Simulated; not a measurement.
# Zn6Au4, PBE: a self-consistent calculation at fixed positions

Program: an electronic-structure code (development build), plane waves with its own PAW datasets. The cell is a known structure type with other elements put in, at an estimated volume. It was generated, and needn't be a real material.

## Input

Lengths are in Å, energies in eV and positions fractional. Keys for the starting density, mixing and convergence are left out.

```yaml
crystal:
  lattice:
    - [0.0, 0.0, 4.278521]
    - [0.0, -5.863736, 2.13926]
    - [7.149634, 0.0, -2.13926]
  atoms:
    - { symbol: Zn, position: [0.8107, 0.0, 0.0] }
    - { symbol: Zn, position: [0.5607, 0.5, 0.5] }
    - { symbol: Zn, position: [0.9391, 0.5332, 0.165] }
    - { symbol: Zn, position: [0.3073, 0.4668, 0.835] }
    - { symbol: Zn, position: [0.5241, 0.0332, 0.335] }
    - { symbol: Zn, position: [0.2223, 0.9668, 0.665] }
    - { symbol: Au, position: [0.5871, 0.7342, 0.9084] }
    - { symbol: Au, position: [0.4129, 0.2658, 0.0916] }
    - { symbol: Au, position: [0.4287, 0.2342, 0.5916] }
    - { symbol: Au, position: [0.0713, 0.7658, 0.4084] }
kpoints:
  mp_grid: { grid: [5, 3, 3], shift: [0.5, 0.0, 0.5] }
magnetization:
  spin_polarized: false
scf:
  occupations: { method: fermi_dirac }
  lower_state_search: "off"
hamiltonian:
  pseudopotentials: { kind: paw }
  xc: pbe
basis:
  ecutwfc: 420
```

## Result

- Free energy: -72502.8975 eV per cell, -7250.2898 eV per atom (its zero depends on the PAW datasets)
- Energy extrapolated to zero smearing: -72502.8424 eV per cell
- Valence electrons: 148
- k-points at the start of the run: 23
- Spin: not polarised

Electrons near each atom are the smooth valence density's integral over a sphere (radii in Å: Zn 1.40, Au 1.40). The spheres may overlap, only waves up to 11 Å⁻¹ are summed, and the values aren't ionic charges.

| Atom | Electrons |
|---|---|
| Zn 1 | 11.99 |
| Zn 2 | 11.98 |
| Zn 3 | 11.90 |
| Zn 4 | 11.90 |
| Zn 5 | 11.90 |
| Zn 6 | 11.90 |
| Au 7 | 18.37 |
| Au 8 | 18.37 |
| Au 9 | 18.37 |
| Au 10 | 18.37 |

Long-wave Fourier components of the smooth valence density, as its integral over the cell times exp(-iG·r), in electrons:

| h k l | d, Å | Re | Im |
|---|---|---|---|
| 0 1 1 | 4.534 | -5.01 | 0.00 |
| 0 1 -1 | 4.534 | -5.01 | 0.00 |
| 1 0 0 | 3.869 | -31.6 | -13.1 |
| 1 0 -1 | 3.869 | -13.1 | 31.6 |
| 1 1 0 | 3.869 | -13.1 | 31.6 |
| 1 1 -1 | 3.869 | -31.6 | -13.1 |
| 0 0 2 | 3.575 | 22.5 | -0.01 |
| 1 1 -2 | 3.073 | 11.1 | 2.02 |
| 1 0 1 | 3.073 | 11.1 | 2.02 |
| 1 0 -2 | 3.073 | -2.02 | 11.1 |
| 1 1 1 | 3.073 | -2.02 | 11.1 |
| 0 1 2 | 3.052 | -37.0 | 0.00 |
| 0 1 -2 | 3.052 | 37.0 | 0.00 |
| 0 2 0 | 2.932 | 1.88 | 0.00 |

This state isn't known to be the ground state.
